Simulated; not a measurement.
# CuI2N2, PBE: a self-consistent calculation at fixed positions

Program: an electronic-structure code (development build), plane waves with its own PAW datasets. The cell is a known structure type with other elements put in, then strained and with its atoms displaced. It was generated, and needn't be a real material.

## Input

Lengths are in Å, energies in eV and positions fractional. Keys for the starting density, mixing and convergence are left out.

```yaml
crystal:
  lattice:
    - [-0.030651, 4.097933, 0.022717]
    - [3.955627, -0.030651, -0.055431]
    - [2.060389, 1.993519, -7.06956]
  atoms:
    - { symbol: Cu, position: [0.022418, 0.053971, 0.978256] }
    - { symbol: I, position: [0.367482, 0.352832, 0.315917] }
    - { symbol: I, position: [0.660388, 0.661366, 0.67772] }
    - { symbol: "N", position: [0.153554, 0.1236, 0.727178] }
    - { symbol: "N", position: [0.814372, 0.871396, 0.31719] }
kpoints:
  mp_grid: { grid: [5, 5, 3], shift: [0.0, 0.5, 0.0] }
magnetization:
  spin_polarized: false
scf:
  occupations: { method: fermi_dirac }
  lower_state_search: "off"
hamiltonian:
  pseudopotentials: { kind: paw }
  xc: pbe
basis:
  ecutwfc: 420
```

## Result

- Free energy: -22410.0340 eV per cell, -4482.0068 eV per atom (its zero depends on the PAW datasets)
- Energy extrapolated to zero smearing: -22409.9601 eV per cell
- Valence electrons: 63
- k-points at the start of the run: 38
- Spin: not polarised

Electrons near each atom are the smooth valence density's integral over a sphere (radii in Å: Cu 1.40, I 1.40, N 1.02). The spheres may overlap, only waves up to 11 Å⁻¹ are summed, and the values aren't ionic charges.

| Atom | Electrons |
|---|---|
| Cu 1 | 18.48 |
| I 2 | 14.84 |
| I 3 | 14.80 |
| N 4 | 4.44 |
| N 5 | 4.28 |

Long-wave Fourier components of the smooth valence density, as its integral over the cell times exp(-iG·r), in electrons:

| h k l | d, Å | Re | Im |
|---|---|---|---|
| 0 0 1 | 7.051 | 2.41 | 2.56 |
| 1 0 0 | 3.946 | 4.94 | -0.67 |
| 1 0 1 | 3.923 | 10.2 | 0.57 |
| 0 1 1 | 3.835 | 7.09 | -3.24 |
| 0 1 0 | 3.780 | 6.85 | -4.63 |
| 0 0 2 | 3.525 | -5.80 | 5.30 |
| 1 0 -1 | 3.106 | 27.7 | -7.79 |
| 1 0 2 | 3.072 | 29.1 | 2.05 |
| 0 1 2 | 3.068 | 28.6 | 0.69 |
| 0 1 -1 | 2.985 | 26.8 | -8.80 |
| 1 -1 0 | 2.867 | 39.2 | 2.46 |
| 1 1 1 | 2.824 | 38.3 | -6.99 |
| 1 -1 -1 | 2.682 | 3.91 | 0.57 |
| 1 1 2 | 2.633 | 2.51 | -1.66 |

This state isn't known to be the ground state.
